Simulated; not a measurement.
# ZrB2, PBE: a self-consistent calculation at fixed positions

Program: an electronic-structure code (development build), plane waves with its own PAW datasets. The cell is a known structure type with other elements put in, at an estimated volume. It was generated, and needn't be a real material.

## Input

Lengths are in Å, energies in eV and positions fractional. Keys for the starting density, mixing and convergence are left out.

```yaml
crystal:
  lattice:
    - [3.073054, 0.0, 0.0]
    - [-1.536527, 2.661343, 0.0]
    - [0.0, 0.0, 3.405806]
  atoms:
    - { symbol: Zr, position: [0.0, 0.0, 0.0] }
    - { symbol: B, position: [0.3333, 0.6667, 0.5] }
    - { symbol: B, position: [0.6666, 0.3333, 0.5] }
kpoints:
  mp_grid: { grid: [7, 7, 5], shift: [0.0, 0.0, 0.5] }
magnetization:
  spin_polarized: false
scf:
  occupations: { method: fermi_dirac }
  lower_state_search: "off"
hamiltonian:
  pseudopotentials: { kind: paw }
  xc: pbe
basis:
  ecutwfc: 420
```

## Result

- Free energy: -4498.4782 eV per cell, -1499.4927 eV per atom (its zero depends on the PAW datasets)
- Energy extrapolated to zero smearing: -4498.4741 eV per cell
- Valence electrons: 18
- k-points at the start of the run: 48
- Spin: not polarised

Electrons near each atom are the smooth valence density's integral over a sphere (radii in Å: Zr 1.40, B 1.15). The spheres may overlap, only waves up to 11 Å⁻¹ are summed, and the values aren't ionic charges.

| Atom | Electrons |
|---|---|
| Zr 1 | 10.64 |
| B 2 | 3.46 |
| B 3 | 3.46 |

Long-wave Fourier components of the smooth valence density, as its integral over the cell times exp(-iG·r), in electrons:

| h k l | d, Å | Re | Im |
|---|---|---|---|
| 0 0 1 | 3.406 | 3.52 | 0.00 |
| 0 1 0 | 2.661 | 3.91 | 0.00 |
| 1 0 0 | 2.661 | 3.91 | 0.00 |
| 1 -1 0 | 2.661 | 3.91 | 0.00 |
| 0 1 1 | 2.097 | 4.11 | 0.00 |
| 0 1 -1 | 2.097 | 4.11 | 0.00 |
| 1 0 1 | 2.097 | 4.11 | 0.00 |
| 1 0 -1 | 2.097 | 4.11 | 0.00 |
| 1 -1 1 | 2.097 | 4.11 | 0.00 |
| 1 -1 -1 | 2.097 | 4.11 | 0.00 |
| 0 0 2 | 1.703 | 2.60 | 0.00 |
| 1 1 0 | 1.536 | 1.68 | 0.00 |
| 1 -2 0 | 1.536 | 1.68 | 0.00 |
| 2 -1 0 | 1.536 | 1.68 | 0.00 |

This state isn't known to be the ground state.
